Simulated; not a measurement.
# AgSbLi2, r2SCAN: a self-consistent calculation at fixed positions

Program: an electronic-structure code (development build), plane waves with its own PAW datasets. The cell is strained, with displaced atoms. It was generated, and needn't be a real material.

## Input

Lengths are in Å, energies in eV and positions fractional. Keys for the starting density, mixing and convergence are left out.

```yaml
crystal:
  lattice:
    - [-0.060241, 3.36753, 3.349413]
    - [3.241528, 0.034612, 3.254561]
    - [3.24812, 3.27927, 0.02802]
  atoms:
    - { symbol: Ag, position: [0.678492, 0.727125, 0.821252] }
    - { symbol: Sb, position: [0.996695, 0.099662, 0.934258] }
    - { symbol: Li, position: [0.244412, 0.29983, 0.260035] }
    - { symbol: Li, position: [0.59001, 0.411683, 0.495177] }
kpoints:
  mp_grid: { grid: [5, 5, 5], shift: [0.5, 0.5, 0.5] }
magnetization:
  spin_polarized: false
scf:
  occupations: { method: cold, width: 0.0154 }
  lower_state_search: "off"
hamiltonian:
  pseudopotentials: { kind: paw }
  xc: r2scan
basis:
  ecutwfc: 500
```

## Result

- Free energy: -14514.4876 eV per cell, -3628.6219 eV per atom (its zero depends on the PAW datasets)
- Energy extrapolated to zero smearing: -14514.4876 eV per cell
- Valence electrons: 40
- k-points at the start of the run: 63
- Spin: not polarised

Electrons near each atom are the smooth valence density's integral over a sphere (radii in Å: Ag 1.40, Sb 1.40, Li 1.40). The spheres may overlap, only waves up to 11 Å⁻¹ are summed, and the values aren't ionic charges.

| Atom | Electrons |
|---|---|
| Ag 1 | 18.27 |
| Sb 2 | 13.37 |
| Li 3 | 2.77 |
| Li 4 | 2.75 |

Long-wave Fourier components of the smooth valence density, as the integral over the cell of the density times exp(-iG·r), in electrons:

| h k l | d, Å | Re | Im |
|---|---|---|---|
| 1 0 0 | 3.892 | 2.71 | 12.6 |
| 1 1 1 | 3.798 | 11.2 | -14.5 |
| 0 0 1 | 3.756 | 13.7 | 15.1 |
| 0 1 0 | 3.745 | 4.08 | 5.06 |
| 1 0 1 | 3.304 | -5.04 | 3.11 |
| 1 1 0 | 3.286 | -3.17 | -12.5 |
| 0 1 1 | 3.274 | -3.64 | 3.81 |
| 2 1 1 | 2.374 | 18.4 | 3.24 |
| 1 -1 0 | 2.344 | 17.4 | 6.30 |
| 1 0 -1 | 2.343 | 15.6 | 4.53 |
| 1 1 2 | 2.308 | 19.1 | -2.03 |
| 1 2 1 | 2.296 | 16.7 | -2.20 |
| 0 1 -1 | 2.288 | 14.4 | 0.15 |
| 2 0 1 | 2.023 | 8.28 | -2.17 |

This state isn't known to be the ground state.
